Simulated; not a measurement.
# Cs2Gd2Zn2Se6, PBE: a self-consistent calculation at fixed positions

Program: an electronic-structure code (development build), plane waves with its own PAW datasets. The cell is disordered. It was generated, and needn't be a real material.

## Input

Lengths are in Å, energies in eV and positions fractional. Keys for the starting density, mixing and convergence are left out.

```yaml
crystal:
  lattice:
    - [7.25562, -0.971289, -4.624792]
    - [-1.001658, 6.85252, -0.477636]
    - [1.313078, 0.231486, 6.705456]
  atoms:
    - { symbol: Cs, position: [0.791438, 0.830357, 0.389049] }
    - { symbol: Cs, position: [0.598645, 0.268362, 0.081882] }
    - { symbol: Gd, position: [0.176969, 0.013501, 0.125896] }
    - { symbol: Gd, position: [0.257112, 0.86545, 0.63605] }
    - { symbol: Zn, position: [0.366832, 0.350353, 0.532695] }
    - { symbol: Zn, position: [0.123538, 0.58861, 0.896089] }
    - { symbol: Se, position: [0.18932, 0.263344, 0.769273] }
    - { symbol: Se, position: [0.871526, 0.285173, 0.675051] }
    - { symbol: Se, position: [0.868101, 0.646619, 0.977061] }
    - { symbol: Se, position: [0.382199, 0.564476, 0.233463] }
    - { symbol: Se, position: [0.609201, 0.023605, 0.66124] }
    - { symbol: Se, position: [0.552372, 0.667235, 0.819947] }
kpoints:
  mp_grid: { grid: [3, 3, 3], shift: [0.5, 0.0, 0.0] }
magnetization:
  spin_polarized: false
scf:
  occupations: { method: fermi_dirac }
  lower_state_search: "off"
hamiltonian:
  pseudopotentials: { kind: paw }
  xc: pbe
basis:
  ecutwfc: 420
```

## Result

- Free energy: -69449.2004 eV per cell, -5787.4334 eV per atom (its zero depends on the PAW datasets)
- Energy extrapolated to zero smearing: -69448.2523 eV per cell
- Valence electrons: 174
- k-points at the start of the run: 14
- Spin: not polarised

Electrons near each atom are the smooth valence density's integral over a sphere (radii in Å: Cs 1.40, Gd 1.40, Zn 1.40, Se 1.40). The spheres may overlap, only waves up to 11 Å⁻¹ are summed, and the values aren't ionic charges.

| Atom | Electrons |
|---|---|
| Cs 1 | 6.73 |
| Cs 2 | 6.73 |
| Gd 3 | 15.80 |
| Gd 4 | 15.84 |
| Zn 5 | 11.06 |
| Zn 6 | 11.27 |
| Se 7 | 15.03 |
| Se 8 | 14.94 |
| Se 9 | 14.97 |
| Se 10 | 14.91 |
| Se 11 | 14.93 |
| Se 12 | 14.96 |

Long-wave Fourier components of the smooth valence density, as its integral over the cell times exp(-iG·r), in electrons:

| h k l | d, Å | Re | Im |
|---|---|---|---|
| 1 0 0 | 7.831 | -8.09 | -23.2 |
| 0 1 0 | 6.736 | -6.90 | 5.73 |
| 0 0 1 | 6.292 | 8.96 | 42.4 |
| 1 0 -1 | 6.219 | 22.4 | -2.95 |
| 1 -1 0 | 5.826 | 6.87 | 4.21 |
| 0 1 -1 | 4.975 | -28.7 | 15.8 |
| 1 -1 -1 | 4.667 | 24.4 | 4.25 |
| 1 1 0 | 4.601 | -2.28 | -7.61 |
| 1 1 -1 | 4.477 | -23.4 | 14.7 |
| 0 1 1 | 4.296 | -7.67 | 20.2 |
| 1 0 1 | 4.179 | 10.8 | 4.52 |
| 2 0 -1 | 4.114 | -11.3 | -18.6 |
| 1 -1 1 | 3.967 | -7.38 | -39.3 |
| 2 0 0 | 3.916 | -20.8 | -1.94 |

This state isn't known to be the ground state.
